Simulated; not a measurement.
# RbF3V, r2SCAN: a self-consistent calculation at fixed positions

Program: an electronic-structure code (development build), plane waves with its own PAW datasets. The cell is a slab in vacuum. It was generated, and needn't be a real material.

## Input

Lengths are in Å, energies in eV and positions fractional. Keys for the starting density, mixing and convergence are left out.

```yaml
crystal:
  lattice:
    - [4.071741, 0.0, 0.0]
    - [-0.070819, -4.039712, 0.0]
    - [0.0, 0.0, 19.31522452]
  atoms:
    - { symbol: Rb, position: [0.988617, 0.985829, 0.44231039] }
    - { symbol: F, position: [0.877841, 0.478171, 0.55993263] }
    - { symbol: F, position: [0.451855, 0.442461, 0.44006737] }
    - { symbol: F, position: [0.466742, 0.021015, 0.5504882] }
    - { symbol: V, position: [0.426665, 0.514602, 0.54526543] }
kpoints:
  mp_grid: { grid: [5, 5, 1], shift: [0.0, 0.0, 0.0] }
magnetization:
  spin_polarized: true
scf:
  occupations: { method: gaussian, width: 0.0429 }
hamiltonian:
  pseudopotentials: { kind: paw }
  xc: r2scan
efield:
  axis: 3
  dipole_correction: true
  amplitude: -0.186
basis:
  ecutwfc: 500
```

## Result

- Free energy: -8629.4203 eV per cell, -1725.8841 eV per atom (its zero depends on the PAW datasets)
- Energy extrapolated to zero smearing: -8629.4203 eV per cell
- Valence electrons: 43
- k-points at the start of the run: 13
- Spin: collinear
- Total spin moment of the cell: about 3.0 μB

Electrons near each atom are the smooth valence density's integral over a sphere (radii in Å: Rb 1.40, F 0.96, V 1.40). The spheres may overlap, only waves up to 11 Å⁻¹ are summed, and the values aren't ionic charges. The spin moments are the program's own, from other spheres that don't overlap.

| Atom | Electrons | Spin moment, μB |
|---|---|---|
| Rb 1 | 7.48 | 0.01 |
| F 2 | 6.78 | 0.03 |
| F 3 | 6.74 | 0.02 |
| F 4 | 6.78 | 0.03 |
| V 5 | 12.43 | 2.05 |

Long-wave Fourier components of the smooth valence density, as its integral over the cell times exp(-iG·r), in electrons:

| h k l | d, Å | Re | Im |
|---|---|---|---|
| 0 0 1 | 19.315 | -40.1 | 2.72 |
| 0 0 2 | 9.658 | 32.2 | -5.31 |
| 0 0 3 | 6.438 | -20.7 | 7.61 |
| 0 0 4 | 4.829 | 8.01 | -9.38 |
| 1 0 0 | 4.071 | -10.8 | -2.77 |
| 0 1 0 | 4.040 | -9.98 | -2.51 |
| 1 0 1 | 3.984 | 9.78 | 0.33 |
| 1 0 -1 | 3.984 | 10.9 | 5.11 |
| 0 1 1 | 3.954 | 9.09 | -0.48 |
| 0 1 -1 | 3.954 | 9.70 | 5.09 |
| 0 0 5 | 3.863 | 3.80 | 10.4 |
| 1 0 2 | 3.751 | -8.16 | 1.96 |
| 1 0 -2 | 3.751 | -10.0 | -7.04 |
| 0 1 2 | 3.727 | -7.14 | 3.35 |

This state isn't known to be the ground state.
